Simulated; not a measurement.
# Hg2Yb2, PBE: a self-consistent calculation at fixed positions

Program: an electronic-structure code (development build), plane waves with its own PAW datasets. The cell matches entry 1523868 of the Crystallography Open Database, at 0.999 times its volume per atom.

## Input

Lengths are in Å, energies in eV and positions fractional. Keys for the starting density, mixing and convergence are left out.

```yaml
crystal:
  lattice:
    - [3.72952737, 0.0, 0.0]
    - [0.0, 7.45905475, 0.0]
    - [0.0, 0.0, 3.72952737]
  atoms:
    - { symbol: Hg, position: [0.0, 0.0, 0.0] }
    - { symbol: Hg, position: [0.0, 0.5, 0.0] }
    - { symbol: Yb, position: [0.5, 0.25, 0.5] }
    - { symbol: Yb, position: [0.5, 0.75, 0.5] }
kpoints:
  mp_grid: { grid: [5, 3, 5], shift: [0.0, 0.0, 0.0] }
magnetization:
  spin_polarized: true
scf:
  occupations: { method: fermi_dirac, width: 0.0934 }
hamiltonian:
  pseudopotentials: { kind: paw }
  xc: pbe
basis:
  ecutwfc: 420
```

## Result

- Free energy: -55219.2943 eV per cell, -13804.8236 eV per atom (its zero depends on the PAW datasets)
- Energy extrapolated to zero smearing: -55219.2070 eV per cell
- Valence electrons: 88
- k-points at the start of the run: 12
- Spin: collinear, with every site's spin moment under 0.01 μB

Electrons near each atom are the smooth valence density's integral over a sphere (radii in Å: Hg 1.40, Yb 1.40). The spheres may overlap, only waves up to 11 Å⁻¹ are summed, and the values aren't ionic charges.

| Atom | Electrons |
|---|---|
| Hg 1 | 18.65 |
| Hg 2 | 18.65 |
| Yb 3 | 22.01 |
| Yb 4 | 22.01 |

Long-wave Fourier components of the smooth valence density, as its integral over the cell times exp(-iG·r), in electrons:

| h k l | d, Å | Re | Im |
|---|---|---|---|
| 0 2 0 | 3.729 | -7.48 | 0.00 |
| 0 0 1 | 3.729 | -7.50 | 0.00 |
| 1 0 0 | 3.729 | -7.50 | 0.00 |
| 0 2 1 | 2.637 | 52.4 | 0.00 |
| 0 2 -1 | 2.637 | 52.4 | 0.00 |
| 1 2 0 | 2.637 | 52.4 | 0.00 |
| 1 -2 0 | 2.637 | 52.4 | 0.00 |
| 1 0 1 | 2.637 | 52.3 | 0.00 |
| 1 0 -1 | 2.637 | 52.3 | 0.00 |
| 1 2 1 | 2.153 | -8.70 | 0.00 |
| 1 2 -1 | 2.153 | -8.70 | 0.00 |
| 1 -2 1 | 2.153 | -8.70 | 0.00 |
| 1 -2 -1 | 2.153 | -8.70 | 0.00 |
| 0 4 0 | 1.865 | 35.8 | 0.00 |

This state isn't known to be the ground state.
